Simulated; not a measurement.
# Ga8S16Cd4, r2SCAN: a self-consistent calculation at fixed positions

Program: an electronic-structure code (development build), plane waves with its own PAW datasets. The cell is a slab in vacuum. It was generated, and needn't be a real material.

## Input

Lengths are in Å, energies in eV and positions fractional. Keys for the starting density, mixing and convergence are left out.

```yaml
crystal:
  lattice:
    - [4.977706, 0.0, 0.0]
    - [2.580905, 5.590824, 0.0]
    - [0.0, 0.0, 27.959615]
  atoms:
    - { symbol: Ga, position: [0.13164, 0.734663, 0.072197] }
    - { symbol: Ga, position: [0.950001, 0.087496, 0.239383] }
    - { symbol: Ga, position: [0.712722, 0.516596, 0.394255] }
    - { symbol: Ga, position: [0.546138, 0.914921, 0.549283] }
    - { symbol: S, position: [0.417333, 0.76916, 0.023261] }
    - { symbol: S, position: [0.196195, 0.194839, 0.167211] }
    - { symbol: S, position: [0.927735, 0.59183, 0.335185] }
    - { symbol: S, position: [0.792714, 0.012506, 0.500001] }
    - { symbol: S, position: [0.022995, 0.409262, 0.046325] }
    - { symbol: S, position: [0.832727, 0.819385, 0.202952] }
    - { symbol: S, position: [0.58848, 0.232933, 0.359664] }
    - { symbol: S, position: [0.350605, 0.663939, 0.522956] }
    - { symbol: S, position: [0.729331, 0.001242, 0.10134] }
    - { symbol: S, position: [0.517288, 0.365339, 0.2555] }
    - { symbol: S, position: [0.254215, 0.821481, 0.417033] }
    - { symbol: S, position: [0.040155, 0.223953, 0.581218] }
    - { symbol: S, position: [0.451028, 0.663957, 0.139871] }
    - { symbol: S, position: [0.204059, 0.101667, 0.294369] }
    - { symbol: S, position: [0.017257, 0.494129, 0.457] }
    - { symbol: S, position: [0.768544, 0.911582, 0.616467] }
    - { symbol: Ga, position: [0.477882, 0.101815, 0.034693] }
    - { symbol: Ga, position: [0.195076, 0.511078, 0.195288] }
    - { symbol: Ga, position: [0.004115, 0.931205, 0.353629] }
    - { symbol: Ga, position: [0.811529, 0.338917, 0.512351] }
    - { symbol: Cd, position: [0.853383, 0.287048, 0.117658] }
    - { symbol: Cd, position: [0.692733, 0.71402, 0.273357] }
    - { symbol: Cd, position: [0.391439, 0.130086, 0.431431] }
    - { symbol: Cd, position: [0.220854, 0.553624, 0.59212] }
kpoints:
  mp_grid: { grid: [4, 3, 1], shift: [0.5, 0.5, 0.0] }
magnetization:
  spin_polarized: false
scf:
  occupations: { method: fermi_dirac, width: 0.1282 }
  lower_state_search: "off"
hamiltonian:
  pseudopotentials: { kind: paw }
  xc: r2scan
basis:
  ecutwfc: 500
```

## Result

- Free energy: -77895.3827 eV per cell, -2781.9780 eV per atom (its zero depends on the PAW datasets)
- Energy extrapolated to zero smearing: -77895.3209 eV per cell
- Valence electrons: 280
- k-points at the start of the run: 6
- Spin: not polarised

Electrons near each atom are the smooth valence density's integral over a sphere (radii in Å: Ga 1.40, S 1.32, Cd 1.40). The spheres may overlap, only waves up to 11 Å⁻¹ are summed, and the values aren't ionic charges.

| Atom | Electrons |
|---|---|
| Ga 1 | 12.63 |
| Ga 2 | 12.74 |
| Ga 3 | 12.49 |
| Ga 4 | 12.54 |
| S 5 | 5.57 |
| S 6 | 5.83 |
| S 7 | 5.92 |
| S 8 | 5.73 |
| S 9 | 5.40 |
| S 10 | 5.79 |
| S 11 | 5.58 |
| S 12 | 5.59 |
| S 13 | 5.79 |
| S 14 | 5.56 |
| S 15 | 5.63 |
| S 16 | 5.37 |
| S 17 | 5.44 |
| S 18 | 5.60 |
| S 19 | 5.51 |
| S 20 | 5.35 |
| Ga 21 | 12.27 |
| Ga 22 | 12.91 |
| Ga 23 | 12.65 |
| Ga 24 | 12.68 |
| Cd 25 | 19.56 |
| Cd 26 | 19.31 |
| Cd 27 | 19.05 |
| Cd 28 | 18.86 |

Long-wave Fourier components of the smooth valence density, as the integral over the cell of the density times exp(-iG·r), in electrons:

| h k l | d, Å | Re | Im |
|---|---|---|---|
| 0 0 1 | 27.960 | -52.8 | -117 |
| 0 0 2 | 13.980 | 34.6 | -41.2 |
| 0 0 3 | 9.320 | -13.3 | -3.47 |
| 0 0 4 | 6.990 | -6.52 | -40.5 |
| 0 0 5 | 5.592 | 16.3 | -12.7 |
| 0 1 0 | 5.591 | 0.81 | -2.26 |
| 0 1 1 | 5.482 | -1.36 | -7.20 |
| 0 1 -1 | 5.482 | 5.92 | 1.11 |
| 0 1 2 | 5.191 | 3.83 | 1.48 |
| 0 1 -2 | 5.191 | 8.59 | -29.5 |
| 0 1 3 | 4.794 | -13.9 | 13.1 |
| 0 1 -3 | 4.794 | 37.2 | 35.4 |
| 0 0 6 | 4.660 | -43.7 | -15.9 |
| 1 1 0 | 4.575 | -7.57 | 0.93 |

This state isn't known to be the ground state.
